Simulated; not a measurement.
# KAlS2O7, r2SCAN: a self-consistent calculation at fixed positions

Program: an electronic-structure code (development build), plane waves with its own PAW datasets. The cell is a crystal's, with a point defect. It was generated, and needn't be a real material.

## Input

Lengths are in Å, energies in eV and positions fractional. Keys for the starting density, mixing and convergence are left out.

```yaml
crystal:
  lattice:
    - [4.848769, 0.022014, 0.042289]
    - [-2.40532, 4.130832, 0.007331]
    - [0.071529, 0.055615, 8.017809]
  atoms:
    - { symbol: K, position: [0.986779, 0.00542, 0.99489] }
    - { symbol: Al, position: [0.025204, 0.018177, 0.506292] }
    - { symbol: S, position: [0.309394, 0.637373, 0.222075] }
    - { symbol: S, position: [0.656692, 0.347326, 0.777199] }
    - { symbol: O, position: [0.348289, 0.668933, 0.016877] }
    - { symbol: O, position: [0.656004, 0.331587, 0.970989] }
    - { symbol: O, position: [0.346097, 0.316745, 0.306884] }
    - { symbol: O, position: [0.665402, 0.995091, 0.310947] }
    - { symbol: O, position: [0.014732, 0.666051, 0.308906] }
    - { symbol: O, position: [0.344997, 0.31506, 0.68323] }
    - { symbol: O, position: [0.97094, 0.626028, 0.681193] }
kpoints:
  mp_grid: { grid: [4, 4, 3], shift: [0.0, 0.0, 0.0] }
magnetization:
  spin_polarized: false
scf:
  occupations: { method: fermi_dirac }
  lower_state_search: "off"
hamiltonian:
  pseudopotentials: { kind: paw }
  xc: r2scan
total_charge: 2
basis:
  ecutwfc: 500
```

## Result

- Free energy: -7874.1591 eV per cell, -715.8326 eV per atom (its zero depends on the PAW datasets)
- Energy extrapolated to zero smearing: -7874.0455 eV per cell
- Valence electrons: 64
- k-points at the start of the run: 26
- Spin: not polarised

Electrons near each atom are the smooth valence density's integral over a sphere (radii in Å: K 1.40, Al 1.40, S 1.32, O 0.95). The spheres may overlap, only waves up to 11 Å⁻¹ are summed, and the values aren't ionic charges.

| Atom | Electrons |
|---|---|
| K 1 | 7.84 |
| Al 2 | 1.39 |
| S 3 | 6.45 |
| S 4 | 6.99 |
| O 5 | 5.56 |
| O 6 | 5.61 |
| O 7 | 5.48 |
| O 8 | 5.38 |
| O 9 | 5.59 |
| O 10 | 5.65 |
| O 11 | 5.63 |

Long-wave Fourier components of the smooth valence density, as its integral over the cell times exp(-iG·r), in electrons:

| h k l | d, Å | Re | Im |
|---|---|---|---|
| 0 0 1 | 8.016 | 8.17 | -4.98 |
| 1 0 0 | 4.200 | 0.02 | -3.57 |
| 1 -1 0 | 4.168 | 1.59 | -5.33 |
| 0 1 0 | 4.141 | -7.18 | -1.67 |
| 0 0 2 | 4.008 | -7.33 | 3.80 |
| 1 0 1 | 3.755 | -5.02 | 3.49 |
| 1 -1 1 | 3.710 | 10.6 | 5.62 |
| 0 1 1 | 3.700 | 8.82 | -4.83 |
| 1 0 -1 | 3.687 | 2.31 | 0.19 |
| 1 -1 -1 | 3.686 | -10.5 | 0.65 |
| 0 1 -1 | 3.659 | -4.52 | 5.35 |
| 1 0 2 | 2.932 | -4.10 | 0.89 |
| 1 -1 2 | 2.901 | 2.28 | 2.69 |
| 0 1 2 | 2.900 | 8.94 | 5.03 |

This state isn't known to be the ground state.
